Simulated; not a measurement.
# Sc2Sb2, PBE: a self-consistent calculation at fixed positions

Program: an electronic-structure code (development build), plane waves with its own PAW datasets. The cell is strained, with displaced atoms. It was generated, and needn't be a real material.

## Input

Lengths are in Å, energies in eV and positions fractional. Keys for the starting density, mixing and convergence are left out.

```yaml
crystal:
  lattice:
    - [-5.637151, 2.811103, 3.119139]
    - [2.715101, 0.076935, 2.835256]
    - [2.826759, 2.862193, -0.034723]
  atoms:
    - { symbol: Sc, position: [0.946489, 0.013725, 0.945959] }
    - { symbol: Sc, position: [0.414628, 0.528026, 0.555316] }
    - { symbol: Sb, position: [0.212277, 0.753659, 0.771] }
    - { symbol: Sb, position: [0.724429, 0.168262, 0.300287] }
kpoints:
  mp_grid: { grid: [3, 5, 5], shift: [0.5, 0.0, 0.5] }
magnetization:
  spin_polarized: false
scf:
  occupations: { method: fermi_dirac }
  lower_state_search: "off"
hamiltonian:
  pseudopotentials: { kind: paw }
  xc: pbe
basis:
  ecutwfc: 420
```

## Result

- Free energy: -17242.2191 eV per cell, -4310.5548 eV per atom (its zero depends on the PAW datasets)
- Energy extrapolated to zero smearing: -17242.2075 eV per cell
- Valence electrons: 52
- k-points at the start of the run: 38
- Spin: not polarised

Electrons near each atom are the smooth valence density's integral over a sphere (radii in Å: Sc 1.40, Sb 1.40). The spheres may overlap, only waves up to 11 Å⁻¹ are summed, and the values aren't ionic charges.

| Atom | Electrons |
|---|---|
| Sc 1 | 9.79 |
| Sc 2 | 9.78 |
| Sb 3 | 13.56 |
| Sb 4 | 13.41 |

Long-wave Fourier components of the smooth valence density, as the integral over the cell of the density times exp(-iG·r), in electrons:

| h k l | d, Å | Re | Im |
|---|---|---|---|
| 1 0 0 | 6.706 | 1.80 | -1.53 |
| 0 0 1 | 3.427 | -1.76 | 5.21 |
| 0 1 0 | 3.396 | 5.19 | 1.91 |
| 1 -1 -1 | 3.364 | -0.52 | -6.24 |
| 2 0 0 | 3.353 | -9.30 | 2.87 |
| 1 0 -1 | 3.337 | -6.48 | -2.67 |
| 0 1 1 | 3.282 | -6.45 | -2.09 |
| 1 -1 0 | 3.165 | -6.78 | 7.94 |
| 1 1 0 | 2.910 | 27.1 | 11.0 |
| 1 0 1 | 2.829 | 27.3 | 4.43 |
| 2 -1 -1 | 2.791 | 20.3 | 14.1 |
| 2 0 -1 | 2.683 | 4.82 | -3.64 |
| 1 1 1 | 2.656 | 1.16 | 3.64 |
| 2 -1 0 | 2.521 | -2.87 | -2.18 |

This state isn't known to be the ground state.
